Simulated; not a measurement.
# Cl4Bi2Ag2S2, r2SCAN: a self-consistent calculation at fixed positions

Program: an electronic-structure code (development build), plane waves with its own PAW datasets. The cell matches entry 1509234 of the Crystallography Open Database, at 1.024 times its volume per atom.

## Input

Lengths are in Å, energies in eV and positions fractional. Keys for the starting density, mixing and convergence are left out.

```yaml
crystal:
  lattice:
    - [4.00254, 0.0, 0.0]
    - [2.00127, -6.910455, 0.0]
    - [0.0, 0.0, -8.894086]
  atoms:
    - { symbol: Cl, position: [0.34378, 0.31244, 0.43785] }
    - { symbol: Cl, position: [0.65622, 0.68756, 0.93785] }
    - { symbol: Cl, position: [0.65622, 0.68756, 0.56215] }
    - { symbol: Cl, position: [0.34378, 0.31244, 0.06215] }
    - { symbol: Bi, position: [0.29152, 0.41696, 0.75] }
    - { symbol: Bi, position: [0.70848, 0.58304, 0.25] }
    - { symbol: Ag, position: [0.0, 0.0, 0.5] }
    - { symbol: Ag, position: [0.0, 0.0, 0.0] }
    - { symbol: S, position: [0.91903, 0.16194, 0.75] }
    - { symbol: S, position: [0.08097, 0.83806, 0.25] }
kpoints:
  mp_grid: { grid: [5, 3, 2], shift: [0.5, 0.5, 0.5] }
magnetization:
  spin_polarized: false
scf:
  occupations: { method: fermi_dirac }
  lower_state_search: "off"
hamiltonian:
  pseudopotentials: { kind: paw }
  xc: r2scan
basis:
  ecutwfc: 500
```

## Result

- Free energy: -46183.3008 eV per cell, -4618.3301 eV per atom (its zero depends on the PAW datasets)
- Energy extrapolated to zero smearing: -46183.3008 eV per cell
- Valence electrons: 108
- k-points at the start of the run: 8
- Spin: not polarised

Electrons near each atom are the smooth valence density's integral over a sphere (radii in Å: Cl 1.28, Bi 1.40, Ag 1.40, S 1.32). The spheres may overlap, only waves up to 11 Å⁻¹ are summed, and the values aren't ionic charges.

| Atom | Electrons |
|---|---|
| Cl 1 | 6.19 |
| Cl 2 | 6.19 |
| Cl 3 | 6.19 |
| Cl 4 | 6.19 |
| Bi 5 | 12.52 |
| Bi 6 | 12.52 |
| Ag 7 | 17.96 |
| Ag 8 | 17.96 |
| S 9 | 5.37 |
| S 10 | 5.37 |

Long-wave Fourier components of the smooth valence density, as its integral over the cell times exp(-iG·r), in electrons:

| h k l | d, Å | Re | Im |
|---|---|---|---|
| 0 1 0 | 6.910 | 8.57 | 0.00 |
| 0 1 1 | 5.457 | 11.6 | 0.00 |
| 0 1 -1 | 5.457 | -11.6 | 0.00 |
| 0 0 2 | 4.447 | 16.3 | 0.00 |
| 1 0 0 | 3.845 | 20.4 | 0.00 |
| 1 1 0 | 3.845 | 20.4 | 0.00 |
| 0 1 2 | 3.740 | 36.6 | 0.00 |
| 0 1 -2 | 3.740 | 36.6 | 0.00 |
| 1 0 1 | 3.529 | 8.80 | 0.00 |
| 1 0 -1 | 3.529 | -8.80 | 0.00 |
| 1 1 1 | 3.529 | -8.80 | 0.00 |
| 1 1 -1 | 3.529 | 8.80 | 0.00 |
| 0 2 0 | 3.455 | 21.9 | 0.00 |
| 0 2 1 | 3.221 | -5.11 | 0.00 |

This state isn't known to be the ground state.
